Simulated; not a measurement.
# Mn2In2Ni4, r2SCAN: a self-consistent calculation at fixed positions

Program: an electronic-structure code (development build), plane waves with its own PAW datasets. The cell is strained, with displaced atoms. It was generated, and needn't be a real material.

## Input

Lengths are in Å, energies in eV and positions fractional. Keys for the starting density, mixing and convergence are left out.

```yaml
crystal:
  lattice:
    - [-3.062353, 6.233301, 3.018873]
    - [3.116958, -0.019939, 3.113355]
    - [3.100312, 3.137277, -0.003293]
  atoms:
    - { symbol: Mn, position: [0.256879, 0.769633, 0.451594] }
    - { symbol: Mn, position: [0.73942, 0.214661, 0.567523] }
    - { symbol: In, position: [0.020324, 0.010725, 0.013631] }
    - { symbol: In, position: [0.549469, 0.515981, 0.96054] }
    - { symbol: Ni, position: [0.136265, 0.317668, 0.266749] }
    - { symbol: Ni, position: [0.647141, 0.862966, 0.222523] }
    - { symbol: Ni, position: [0.372915, 0.124559, 0.761232] }
    - { symbol: Ni, position: [0.878638, 0.649373, 0.749792] }
kpoints:
  mp_grid: { grid: [3, 5, 5], shift: [0.0, 0.5, 0.0] }
magnetization:
  spin_polarized: false
scf:
  occupations: { method: fermi_dirac }
  lower_state_search: "off"
hamiltonian:
  pseudopotentials: { kind: paw }
  xc: r2scan
basis:
  ecutwfc: 500
```

## Result

- Free energy: -42407.7645 eV per cell, -5300.9706 eV per atom (its zero depends on the PAW datasets)
- Energy extrapolated to zero smearing: -42407.4637 eV per cell
- Valence electrons: 128
- k-points at the start of the run: 38
- Spin: not polarised

Electrons near each atom are the smooth valence density's integral over a sphere (radii in Å: Mn 1.40, In 1.40, Ni 1.38). The spheres may overlap, only waves up to 11 Å⁻¹ are summed, and the values aren't ionic charges.

| Atom | Electrons |
|---|---|
| Mn 1 | 14.23 |
| Mn 2 | 14.36 |
| In 3 | 11.65 |
| In 4 | 11.69 |
| Ni 5 | 17.58 |
| Ni 6 | 17.69 |
| Ni 7 | 17.57 |
| Ni 8 | 17.70 |

Long-wave Fourier components of the smooth valence density, as its integral over the cell times exp(-iG·r), in electrons:

| h k l | d, Å | Re | Im |
|---|---|---|---|
| 1 0 0 | 7.092 | 0.28 | 2.36 |
| 1 0 1 | 3.784 | -9.85 | 0.99 |
| 0 1 0 | 3.763 | 9.44 | -0.27 |
| 0 1 1 | 3.749 | 3.63 | -1.85 |
| 1 -1 0 | 3.619 | 5.89 | -3.08 |
| 0 0 1 | 3.592 | -2.23 | 2.97 |
| 1 1 1 | 3.588 | -13.4 | -3.96 |
| 2 0 0 | 3.546 | -13.1 | -7.08 |
| 2 0 1 | 3.132 | -19.9 | -0.16 |
| 1 -1 -1 | 3.095 | -18.2 | 4.01 |
| 1 1 0 | 3.091 | -19.3 | -4.24 |
| 2 -1 0 | 2.865 | 1.01 | 1.28 |
| 2 1 1 | 2.840 | -4.46 | 0.41 |
| 1 0 -1 | 2.830 | 5.50 | 6.71 |

This state isn't known to be the ground state.
